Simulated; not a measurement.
# Te2Tm2, PBE: a self-consistent calculation at fixed positions

Program: an electronic-structure code (development build), plane waves with its own PAW datasets. The cell is strained, with displaced atoms. It was generated, and needn't be a real material.

## Input

Lengths are in Å, energies in eV and positions fractional. Keys for the starting density, mixing and convergence are left out.

```yaml
crystal:
  lattice:
    - [-3.121082, 0.080111, 3.288506]
    - [3.205643, 0.084737, 3.373067]
    - [0.004626, 6.640905, 0.164848]
  atoms:
    - { symbol: Te, position: [0.037567, 0.007322, 0.512829], spin: 0.0 }
    - { symbol: Te, position: [0.454759, 0.451119, 0.030121], spin: 0.0 }
    - { symbol: Tm, position: [0.988317, 0.031009, 0.060872], spin: 2.0 }
    - { symbol: Tm, position: [0.521869, 0.474319, 0.481299], spin: -2.0 }
kpoints:
  mp_grid: { grid: [4, 4, 3], shift: [0.5, 0.0, 0.5] }
magnetization:
  spin_polarized: true
scf:
  occupations: { method: fermi_dirac, width: 0.0254 }
hamiltonian:
  pseudopotentials: { kind: paw }
  xc: pbe
basis:
  ecutwfc: 420
```

## Result

- Free energy: -39788.4917 eV per cell, -9947.1229 eV per atom (its zero depends on the PAW datasets)
- Energy extrapolated to zero smearing: -39788.4830 eV per cell
- Valence electrons: 78
- k-points at the start of the run: 24
- Spin: collinear
- Total spin moment of the cell: about 0.0 μB

Electrons near each atom are the smooth valence density's integral over a sphere (radii in Å: Te 1.40, Tm 1.40). The spheres may overlap, only waves up to 11 Å⁻¹ are summed, and the values aren't ionic charges. The spin moments are the program's own, from other spheres that don't overlap.

| Atom | Electrons | Spin moment, μB |
|---|---|---|
| Te 1 | 14.23 | 0.00 |
| Te 2 | 14.24 | 0.00 |
| Tm 3 | 20.85 | 1.12 |
| Tm 4 | 20.81 | -1.12 |

Long-wave Fourier components of the smooth valence density, as the integral over the cell of the density times exp(-iG·r), in electrons:

| h k l | d, Å | Re | Im |
|---|---|---|---|
| 0 0 1 | 6.635 | -1.57 | -11.8 |
| 0 1 0 | 4.645 | 0.47 | -11.2 |
| 1 0 0 | 4.526 | 0.28 | -2.46 |
| 0 1 1 | 3.869 | 9.37 | -4.75 |
| 1 0 1 | 3.798 | 12.6 | -3.30 |
| 0 1 -1 | 3.744 | 13.9 | -1.68 |
| 1 0 -1 | 3.682 | 11.8 | -0.05 |
| 1 1 0 | 3.327 | 51.7 | 1.24 |
| 0 0 2 | 3.317 | 47.8 | -13.1 |
| 1 -1 0 | 3.163 | 50.7 | -2.55 |
| 1 1 1 | 3.035 | -1.98 | -2.94 |
| 1 1 -1 | 2.917 | -2.95 | 13.8 |
| 1 -1 -1 | 2.855 | -1.89 | 18.1 |
| 1 -1 1 | 2.854 | 0.27 | 1.45 |

This state isn't known to be the ground state. An open f shell has many self-consistent states, and a run often ends in a higher one.
